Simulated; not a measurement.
# Mg4Li4N4, r2SCAN: a self-consistent calculation at fixed positions

Program: an electronic-structure code (development build), plane waves with its own PAW datasets. The cell is strained, with displaced atoms. It was generated, and needn't be a real material.

## Input

Lengths are in Å, energies in eV and positions fractional. Keys for the starting density, mixing and convergence are left out.

```yaml
crystal:
  lattice:
    - [7.296689, 0.029733, 0.054816]
    - [0.014566, 3.568879, -0.026961]
    - [0.038396, -0.038549, 5.1863]
  atoms:
    - { symbol: Mg, position: [0.159753, 0.218928, 0.022143] }
    - { symbol: Mg, position: [0.34249, 0.742105, 0.495852] }
    - { symbol: Mg, position: [0.645925, 0.226235, 0.474628] }
    - { symbol: Mg, position: [0.848495, 0.760945, 0.00241] }
    - { symbol: Li, position: [0.085545, 0.246152, 0.524661] }
    - { symbol: Li, position: [0.413413, 0.739197, 0.047333] }
    - { symbol: Li, position: [0.570274, 0.235213, 0.934755] }
    - { symbol: Li, position: [0.901737, 0.746556, 0.471246] }
    - { symbol: "N", position: [0.38058, 0.221355, 0.266735] }
    - { symbol: "N", position: [0.141159, 0.743365, 0.788789] }
    - { symbol: "N", position: [0.880839, 0.254284, 0.230932] }
    - { symbol: "N", position: [0.620473, 0.755345, 0.728102] }
kpoints:
  mp_grid: { grid: [3, 5, 4], shift: [0.5, 0.0, 0.5] }
magnetization:
  spin_polarized: false
scf:
  occupations: { method: gaussian, width: 0.0851 }
  lower_state_search: "off"
hamiltonian:
  pseudopotentials: { kind: paw }
  xc: r2scan
basis:
  ecutwfc: 500
```

## Result

- Free energy: -10073.8691 eV per cell, -839.4891 eV per atom (its zero depends on the PAW datasets)
- Energy extrapolated to zero smearing: -10073.8691 eV per cell
- Valence electrons: 72
- k-points at the start of the run: 30
- Spin: not polarised

Electrons near each atom are the smooth valence density's integral over a sphere (radii in Å: Mg 1.40, Li 1.40, N 1.02). The spheres may overlap, only waves up to 11 Å⁻¹ are summed, and the values aren't ionic charges.

| Atom | Electrons |
|---|---|
| Mg 1 | 9.47 |
| Mg 2 | 9.40 |
| Mg 3 | 9.37 |
| Mg 4 | 9.28 |
| Li 5 | 3.09 |
| Li 6 | 3.31 |
| Li 7 | 3.27 |
| Li 8 | 3.12 |
| N 9 | 4.88 |
| N 10 | 4.80 |
| N 11 | 4.84 |
| N 12 | 4.81 |

Long-wave Fourier components of the smooth valence density, as the integral over the cell of the density times exp(-iG·r), in electrons:

| h k l | d, Å | Re | Im |
|---|---|---|---|
| 1 0 0 | 7.296 | -1.05 | -1.16 |
| 0 0 1 | 5.185 | 0.36 | -2.78 |
| 1 0 1 | 4.257 | 12.8 | -1.25 |
| 1 0 -1 | 4.197 | 12.8 | -0.18 |
| 2 0 0 | 3.648 | -6.88 | 0.39 |
| 0 1 0 | 3.568 | 3.43 | 0.24 |
| 1 1 0 | 3.216 | -0.30 | 0.50 |
| 1 -1 0 | 3.195 | -0.17 | -0.22 |
| 2 0 1 | 3.005 | 13.8 | 0.46 |
| 2 0 -1 | 2.963 | -14.4 | 0.39 |
| 0 1 -1 | 2.961 | 15.0 | 1.23 |
| 0 1 1 | 2.919 | -12.6 | -0.36 |
| 1 -1 1 | 2.745 | 18.1 | -1.97 |
| 1 1 -1 | 2.742 | -15.0 | -1.54 |

This state isn't known to be the ground state.
